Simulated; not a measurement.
# Ho2Si4Co2, a composed functional +U: a self-consistent calculation at fixed positions

Program: an electronic-structure code (development build), plane waves with its own PAW datasets. The cell is disordered. It was generated, and needn't be a real material.

## Input

Lengths are in Å, energies in eV and positions fractional. Keys for the starting density, mixing and convergence are left out.

```yaml
crystal:
  lattice:
    - [4.602495, 0.79552, -0.6804]
    - [-0.525769, 5.12412, -0.620635]
    - [-0.319084, -0.471097, 5.335303]
  symmetry: { detect: false, time_reversal: true }
  atoms:
    - { symbol: Ho, position: [0.565389, 0.285578, 0.089847] }
    - { symbol: Ho, position: [0.152887, 0.8566, 0.740047] }
    - { symbol: Si, position: [0.423794, 0.76075, 0.330296] }
    - { symbol: Si, position: [0.048973, 0.521028, 0.110875] }
    - { symbol: Si, position: [0.002813, 0.94859, 0.201312] }
    - { symbol: Si, position: [0.631448, 0.09291, 0.605365] }
    - { symbol: Co, position: [0.646233, 0.543269, 0.686265] }
    - { symbol: Co, position: [0.098754, 0.336989, 0.620984] }
kpoints:
  mp_grid: { grid: [4, 4, 4], shift: [0.5, 0.5, 0.5] }
magnetization:
  spin_polarized: false
scf:
  occupations: { method: gaussian, width: 0.0104 }
hamiltonian:
  pseudopotentials: { kind: paw }
  xc: { exchange: pbe, correlation: lda }
  hubbard:
    projectors: all-electron-ortho-atomic
    sites:
      - { species: Co, l: d, u_eff: 1.68 }
      - { species: Ho, l: f, u_eff: 7.16 }
basis:
  ecutwfc: 420
```

## Result

- Free energy: -35688.5359 eV per cell, -4461.0670 eV per atom (its zero depends on the PAW datasets)
- Energy extrapolated to zero smearing: -35688.5355 eV per cell
- Valence electrons: 92
- k-points at the start of the run: 32
- Spin: not polarised

Electrons near each atom are the smooth valence density's integral over a sphere (radii in Å: Ho 1.40, Si 1.40, Co 1.39). The spheres may overlap, only waves up to 11 Å⁻¹ are summed, and the values aren't ionic charges.

| Atom | Electrons |
|---|---|
| Ho 1 | 19.25 |
| Ho 2 | 19.25 |
| Si 3 | 4.13 |
| Si 4 | 3.86 |
| Si 5 | 3.89 |
| Si 6 | 3.78 |
| Co 7 | 16.88 |
| Co 8 | 16.73 |

Eigenvalues of the Hubbard occupation matrices (for one spin):

- Ho 1 4f: 0.01 0.16 1.00 1.00 1.00 1.00 1.00
- Ho 2 4f: 0.01 0.15 1.00 1.00 1.00 1.00 1.00
- Co 7 3d: 0.73 0.80 0.83 0.83 0.86
- Co 8 3d: 0.72 0.76 0.82 0.87 0.87

Long-wave Fourier components of the smooth valence density, as its integral over the cell times exp(-iG·r), in electrons:

| h k l | d, Å | Re | Im |
|---|---|---|---|
| 0 0 1 | 5.147 | -3.74 | 27.8 |
| 0 1 0 | 5.079 | -13.4 | -9.94 |
| 1 0 0 | 4.604 | -1.82 | -4.06 |
| 0 1 -1 | 4.008 | 17.5 | -0.72 |
| 1 0 -1 | 3.843 | -23.3 | -7.81 |
| 1 1 0 | 3.488 | 16.8 | -5.55 |
| 1 1 -1 | 3.362 | -8.20 | 14.1 |
| 1 -1 0 | 3.339 | 2.58 | -21.5 |
| 0 1 1 | 3.319 | -6.80 | -11.2 |
| 1 0 1 | 3.129 | -4.54 | 19.4 |
| 1 -1 -1 | 2.835 | -10.0 | -23.4 |
| 1 -1 1 | 2.769 | -1.45 | -9.34 |
| 0 0 2 | 2.574 | -15.0 | -33.6 |
| 1 1 1 | 2.570 | 29.4 | 20.1 |

This state isn't known to be the ground state.
